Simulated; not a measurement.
# Ca2Ir4, r2SCAN: a self-consistent calculation at fixed positions

Program: an electronic-structure code (development build), plane waves with its own PAW datasets. The cell is a known structure type with other elements put in, then strained and with its atoms displaced. It was generated, and needn't be a real material.

## Input

Lengths are in Å, energies in eV and positions fractional. Keys for the starting density, mixing and convergence are left out.

```yaml
crystal:
  lattice:
    - [-0.003775, 3.793636, 3.792219]
    - [3.79585, -0.000978, 3.789422]
    - [3.800842, 3.79583, -0.005969]
  atoms:
    - { symbol: Ca, position: [0.993745, 0.015578, 0.965128] }
    - { symbol: Ca, position: [0.236529, 0.261444, 0.258513] }
    - { symbol: Ir, position: [0.632373, 0.616364, 0.645746] }
    - { symbol: Ir, position: [0.116228, 0.64182, 0.593983] }
    - { symbol: Ir, position: [0.63245, 0.607729, 0.128007] }
    - { symbol: Ir, position: [0.637725, 0.104263, 0.628065] }
kpoints:
  mp_grid: { grid: [4, 4, 4], shift: [0.5, 0.0, 0.5] }
magnetization:
  spin_polarized: false
scf:
  occupations: { method: gaussian, width: 0.0786 }
  lower_state_search: "off"
hamiltonian:
  pseudopotentials: { kind: paw }
  xc: r2scan
basis:
  ecutwfc: 500
```

## Result

- Free energy: -51441.0176 eV per cell, -8573.5029 eV per atom (its zero depends on the PAW datasets)
- Energy extrapolated to zero smearing: -51441.0079 eV per cell
- Valence electrons: 88
- k-points at the start of the run: 32
- Spin: not polarised

Electrons near each atom are the smooth valence density's integral over a sphere (radii in Å: Ca 1.40, Ir 1.40). The spheres may overlap, only waves up to 11 Å⁻¹ are summed, and the values aren't ionic charges.

| Atom | Electrons |
|---|---|
| Ca 1 | 8.59 |
| Ca 2 | 8.57 |
| Ir 3 | 16.13 |
| Ir 4 | 16.12 |
| Ir 5 | 16.07 |
| Ir 6 | 16.11 |

Long-wave Fourier components of the smooth valence density, as its integral over the cell times exp(-iG·r), in electrons:

| h k l | d, Å | Re | Im |
|---|---|---|---|
| 0 0 1 | 4.389 | -12.1 | 12.0 |
| 1 0 0 | 4.385 | -8.45 | 13.6 |
| 0 1 0 | 4.381 | -11.1 | 11.1 |
| 1 1 1 | 4.380 | -7.83 | -13.2 |
| 0 1 1 | 3.800 | -2.26 | 1.61 |
| 1 0 1 | 3.795 | -5.75 | 1.35 |
| 1 1 0 | 3.794 | 0.84 | -0.48 |
| 1 0 -1 | 2.688 | 9.87 | 1.45 |
| 1 1 2 | 2.686 | 9.34 | 6.48 |
| 1 -1 0 | 2.685 | 9.97 | -0.31 |
| 0 1 -1 | 2.684 | 9.33 | -5.15 |
| 2 1 1 | 2.682 | 10.1 | 0.52 |
| 1 2 1 | 2.682 | 9.89 | 0.60 |
| 0 1 2 | 2.293 | 14.4 | 15.8 |

This state isn't known to be the ground state.
